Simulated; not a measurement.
# Mg4F8, r2SCAN: a self-consistent calculation at fixed positions

Program: an electronic-structure code (development build), plane waves with its own PAW datasets. The cell matches entry 1526236 of the Crystallography Open Database, at 1.034 times its volume per atom.

## Input

Lengths are in Å, energies in eV and positions fractional. Keys for the starting density, mixing and convergence are left out.

```yaml
crystal:
  lattice:
    - [4.814693, 0.0, 0.0]
    - [0.0, 4.814693, 0.0]
    - [0.0, 0.0, 4.814693]
  atoms:
    - { symbol: Mg, position: [0.0, 0.0, 0.0] }
    - { symbol: Mg, position: [0.5, 0.0, 0.5] }
    - { symbol: Mg, position: [0.5, 0.5, 0.0] }
    - { symbol: Mg, position: [0.0, 0.5, 0.5] }
    - { symbol: F, position: [0.3451, 0.3451, 0.3451] }
    - { symbol: F, position: [0.1549, 0.6549, 0.8451] }
    - { symbol: F, position: [0.8451, 0.1549, 0.6549] }
    - { symbol: F, position: [0.6549, 0.8451, 0.1549] }
    - { symbol: F, position: [0.6549, 0.6549, 0.6549] }
    - { symbol: F, position: [0.8451, 0.3451, 0.1549] }
    - { symbol: F, position: [0.1549, 0.8451, 0.3451] }
    - { symbol: F, position: [0.3451, 0.1549, 0.8451] }
kpoints:
  mp_grid: { grid: [4, 4, 4], shift: [0.5, 0.5, 0.5] }
magnetization:
  spin_polarized: false
scf:
  occupations: { method: fermi_dirac, width: 0.0219 }
  lower_state_search: "off"
hamiltonian:
  pseudopotentials: { kind: paw }
  xc: r2scan
basis:
  ecutwfc: 500
```

## Result

- Free energy: -14205.5544 eV per cell, -1183.7962 eV per atom (its zero depends on the PAW datasets)
- Energy extrapolated to zero smearing: -14205.5544 eV per cell
- Valence electrons: 96
- k-points at the start of the run: 4
- Spin: not polarised

Electrons near each atom are the smooth valence density's integral over a sphere (radii in Å: Mg 1.40, F 0.96). The spheres may overlap, only waves up to 11 Å⁻¹ are summed, and the values aren't ionic charges.

| Atom | Electrons |
|---|---|
| Mg 1 | 10.04 |
| Mg 2 | 10.04 |
| Mg 3 | 10.04 |
| Mg 4 | 10.04 |
| F 5 | 6.84 |
| F 6 | 6.84 |
| F 7 | 6.84 |
| F 8 | 6.84 |
| F 9 | 6.84 |
| F 10 | 6.84 |
| F 11 | 6.84 |
| F 12 | 6.84 |

Long-wave Fourier components of the smooth valence density, as its integral over the cell times exp(-iG·r), in electrons:

| h k l | d, Å | Re | Im |
|---|---|---|---|
| 1 1 1 | 2.780 | 19.8 | 0.00 |
| 1 1 -1 | 2.780 | 19.8 | 0.00 |
| 1 -1 1 | 2.780 | 19.8 | 0.00 |
| 1 -1 -1 | 2.780 | 19.8 | 0.00 |
| 0 0 2 | 2.407 | 11.6 | 0.00 |
| 0 2 0 | 2.407 | 11.6 | 0.00 |
| 2 0 0 | 2.407 | 11.6 | 0.00 |
| 0 2 1 | 2.153 | 26.9 | 0.00 |
| 0 2 -1 | 2.153 | -26.9 | 0.00 |
| 1 0 2 | 2.153 | 26.9 | 0.00 |
| 1 0 -2 | 2.153 | -26.9 | 0.00 |
| 2 1 0 | 2.153 | 26.9 | 0.00 |
| 2 -1 0 | 2.153 | -26.9 | 0.00 |
| 1 1 2 | 1.966 | -13.7 | 0.00 |

This state isn't known to be the ground state.
